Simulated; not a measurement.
# Co2O4Mn2, r2SCAN: a self-consistent calculation at fixed positions

Program: an electronic-structure code (development build), plane waves with its own PAW datasets. The cell is a known structure type with other elements put in, at an estimated volume. It was generated, and needn't be a real material.

## Input

Lengths are in Å, energies in eV and positions fractional. Keys for the starting density, mixing and convergence are left out.

```yaml
crystal:
  lattice:
    - [0.72753408, -1.29116115, -2.45427412]
    - [0.0, 1.48202582, -2.45427412]
    - [9.8432298, 2.58232229, 4.90854823]
  atoms:
    - { symbol: Co, position: [0.5, 0.5, 0.25], spin: 3.0 }
    - { symbol: Co, position: [0.5, 0.5, 0.75], spin: -3.0 }
    - { symbol: O, position: [0.11, 0.11, 0.165], spin: 0.0 }
    - { symbol: O, position: [0.11, 0.11, 0.665], spin: 0.0 }
    - { symbol: O, position: [0.89, 0.89, 0.335], spin: 0.0 }
    - { symbol: O, position: [0.89, 0.89, 0.835], spin: 0.0 }
    - { symbol: Mn, position: [0.0, 0.0, 0.0], spin: 4.5 }
    - { symbol: Mn, position: [0.0, 0.0, 0.5], spin: -4.5 }
kpoints:
  mp_grid: { grid: [7, 7, 2], shift: [0.5, 0.5, 0.0] }
magnetization:
  spin_polarized: true
scf:
  occupations: { method: gaussian, width: 0.0261 }
hamiltonian:
  pseudopotentials: { kind: paw }
  xc: r2scan
basis:
  ecutwfc: 500
```

## Result

- Free energy: -20344.3588 eV per cell, -2543.0448 eV per atom (its zero depends on the PAW datasets)
- Energy extrapolated to zero smearing: -20344.3584 eV per cell
- Valence electrons: 88
- k-points at the start of the run: 32
- Spin: collinear
- Total spin moment of the cell: about 0.7 μB

Electrons near each atom are the smooth valence density's integral over a sphere (radii in Å: Co 1.39, O 0.95, Mn 1.40). The spheres may overlap, only waves up to 11 Å⁻¹ are summed, and the values aren't ionic charges. The spin moments are the program's own, from other spheres that don't overlap.

| Atom | Electrons | Spin moment, μB |
|---|---|---|
| Co 1 | 18.06 | 0.20 |
| Co 2 | 18.06 | 0.20 |
| O 3 | 5.88 | -0.03 |
| O 4 | 5.88 | -0.01 |
| O 5 | 5.88 | -0.01 |
| O 6 | 5.88 | -0.03 |
| Mn 7 | 15.27 | 2.92 |
| Mn 8 | 15.27 | -2.69 |

Long-wave Fourier components of the smooth valence density, as its integral over the cell times exp(-iG·r), in electrons:

| h k l | d, Å | Re | Im |
|---|---|---|---|
| 0 0 2 | 5.401 | -14.7 | 0.00 |
| 0 0 4 | 2.701 | 34.3 | 0.00 |
| 0 1 -1 | 2.476 | 0.03 | 0.00 |
| 1 0 -1 | 2.476 | 0.03 | 0.00 |
| 0 1 0 | 2.454 | 7.39 | 0.00 |
| 1 1 -2 | 2.454 | 7.38 | 0.00 |
| 1 0 0 | 2.454 | 7.39 | 0.00 |
| 0 1 -2 | 2.374 | 42.1 | 0.00 |
| 1 1 0 | 2.374 | 42.1 | 0.00 |
| 1 0 -2 | 2.374 | 42.1 | 0.00 |
| 0 1 -3 | 2.188 | 0.03 | 0.00 |
| 1 0 -3 | 2.188 | 0.03 | 0.00 |
| 0 1 2 | 2.117 | 23.8 | 0.00 |
| 1 1 -4 | 2.117 | 23.8 | 0.00 |

This state isn't known to be the ground state.
